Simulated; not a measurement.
# TeC2N2, a composed functional: a self-consistent calculation at fixed positions

Program: an electronic-structure code (development build), plane waves with its own PAW datasets. The system is an isolated atom, molecule or cluster in a periodic box.

## Input

Lengths are in Å, energies in eV and positions fractional. Keys for the starting density, mixing and convergence are left out.

```yaml
crystal:
  lattice:
    - [12.179287, 0.0, 0.0]
    - [0.0, 12.517014, 0.0]
    - [0.0, 0.0, 11.032171]
  atoms:
    - { symbol: Te, position: [0.438015699, 0.60206737, 0.404749756] }
    - { symbol: C, position: [0.563545368, 0.629112072, 0.524603233] }
    - { symbol: "N", position: [0.634574771, 0.644434486, 0.596578186] }
    - { symbol: C, position: [0.394527786, 0.443911498, 0.403421814] }
    - { symbol: "N", position: [0.365425229, 0.355565514, 0.407387996] }
kpoints:
  mp_grid: { grid: [1, 1, 1], shift: [0.0, 0.0, 0.0] }
magnetization:
  spin_polarized: false
scf:
  occupations: { method: fermi_dirac }
  lower_state_search: "off"
hamiltonian:
  pseudopotentials: { kind: paw }
  xc: { exchange: r2scan, correlation: pbe }
basis:
  ecutwfc: 500
```

## Result

- Free energy: -8262.8408 eV per cell, -1652.5682 eV per atom (its zero depends on the PAW datasets)
- Energy extrapolated to zero smearing: -8262.8408 eV per cell
- Valence electrons: 34
- k-points at the start of the run: 1
- Spin: not polarised

Electrons near each atom are the smooth valence density's integral over a sphere (radii in Å: Te 1.40, C 1.06, N 1.02). The spheres may overlap, only waves up to 11 Å⁻¹ are summed, and the values aren't ionic charges.

| Atom | Electrons |
|---|---|
| Te 1 | 14.21 |
| C 2 | 4.57 |
| N 3 | 5.14 |
| C 4 | 4.68 |
| N 5 | 5.22 |

Long-wave Fourier components of the smooth valence density, as its integral over the cell times exp(-iG·r), in electrons:

| h k l | d, Å | Re | Im |
|---|---|---|---|
| 0 1 0 | 12.517 | -24.5 | 10.5 |
| 1 0 0 | 12.179 | -27.1 | -6.58 |
| 0 0 1 | 11.032 | -27.5 | -9.87 |
| 1 1 0 | 8.729 | 15.5 | -3.97 |
| 1 -1 0 | 8.729 | 24.2 | 15.0 |
| 0 1 1 | 8.276 | 19.2 | -0.64 |
| 0 1 -1 | 8.276 | 20.4 | -16.7 |
| 1 0 1 | 8.177 | 13.3 | 13.6 |
| 1 0 -1 | 8.177 | 30.7 | -3.53 |
| 1 1 1 | 6.845 | -6.97 | -4.94 |
| 1 1 -1 | 6.845 | -17.9 | 12.1 |
| 1 -1 1 | 6.845 | -12.9 | -17.5 |
| 1 -1 -1 | 6.845 | -26.4 | -6.74 |
| 0 2 0 | 6.258 | 3.96 | -14.4 |

This state isn't known to be the ground state.
